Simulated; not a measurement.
# RhCe2In8, a composed functional: a self-consistent calculation at fixed positions

Program: an electronic-structure code (development build), plane waves with its own PAW datasets. The cell is a known structure type with other elements put in, at an estimated volume. It was generated, and needn't be a real material.

## Input

Lengths are in Å, energies in eV and positions fractional. Keys for the starting density, mixing and convergence are left out.

```yaml
crystal:
  lattice:
    - [4.671507, 0.0, 0.0]
    - [0.0, 4.671507, 0.0]
    - [0.0, 0.0, 12.196325]
  atoms:
    - { symbol: Rh, position: [0.0, 0.0, 0.5] }
    - { symbol: Ce, position: [0.0, 0.0, 0.80602] }
    - { symbol: Ce, position: [0.0, 0.0, 0.19398] }
    - { symbol: In, position: [0.5, 0.0, 0.0] }
    - { symbol: In, position: [0.0, 0.5, 0.0] }
    - { symbol: In, position: [0.0, 0.5, 0.61993] }
    - { symbol: In, position: [0.5, 0.0, 0.61993] }
    - { symbol: In, position: [0.0, 0.5, 0.38007] }
    - { symbol: In, position: [0.5, 0.0, 0.38007] }
    - { symbol: In, position: [0.5, 0.5, 0.80562] }
    - { symbol: In, position: [0.5, 0.5, 0.19438] }
kpoints:
  mp_grid: { grid: [4, 4, 2], shift: [0.5, 0.5, 0.0] }
magnetization:
  spin_polarized: false
scf:
  occupations: { method: fermi_dirac }
  lower_state_search: "off"
hamiltonian:
  pseudopotentials: { kind: paw }
  xc:
    exchange: { pbe: { weight: 1.0, kappa: 0.967, mu: 0.2115 } }
    correlation: pbesol
basis:
  ecutwfc: 420
```

## Result

- Free energy: -64400.7286 eV per cell, -5854.6117 eV per atom (its zero depends on the PAW datasets)
- Energy extrapolated to zero smearing: -64400.4796 eV per cell
- Valence electrons: 145
- k-points at the start of the run: 6
- Spin: not polarised

Electrons near each atom are the smooth valence density's integral over a sphere (radii in Å: Rh 1.40, Ce 1.40, In 1.40). The spheres may overlap, only waves up to 11 Å⁻¹ are summed, and the values aren't ionic charges.

| Atom | Electrons |
|---|---|
| Rh 1 | 16.33 |
| Ce 2 | 9.39 |
| Ce 3 | 9.39 |
| In 4 | 11.48 |
| In 5 | 11.48 |
| In 6 | 11.55 |
| In 7 | 11.55 |
| In 8 | 11.55 |
| In 9 | 11.55 |
| In 10 | 11.50 |
| In 11 | 11.50 |

Long-wave Fourier components of the smooth valence density, as its integral over the cell times exp(-iG·r), in electrons:

| h k l | d, Å | Re | Im |
|---|---|---|---|
| 0 0 1 | 12.196 | -11.6 | 0.00 |
| 0 0 2 | 6.098 | 9.02 | 0.00 |
| 0 1 0 | 4.671 | 9.48 | 0.00 |
| 1 0 0 | 4.671 | 9.48 | 0.00 |
| 0 1 1 | 4.362 | -15.3 | 0.00 |
| 0 1 -1 | 4.362 | -15.3 | 0.00 |
| 1 0 1 | 4.362 | -15.3 | 0.00 |
| 1 0 -1 | 4.362 | -15.3 | 0.00 |
| 0 0 3 | 4.065 | 1.29 | 0.00 |
| 0 1 2 | 3.708 | 16.8 | 0.00 |
| 0 1 -2 | 3.708 | 16.8 | 0.00 |
| 1 0 2 | 3.708 | 16.8 | 0.00 |
| 1 0 -2 | 3.708 | 16.8 | 0.00 |
| 1 1 0 | 3.303 | -10.7 | 0.00 |

This state isn't known to be the ground state.
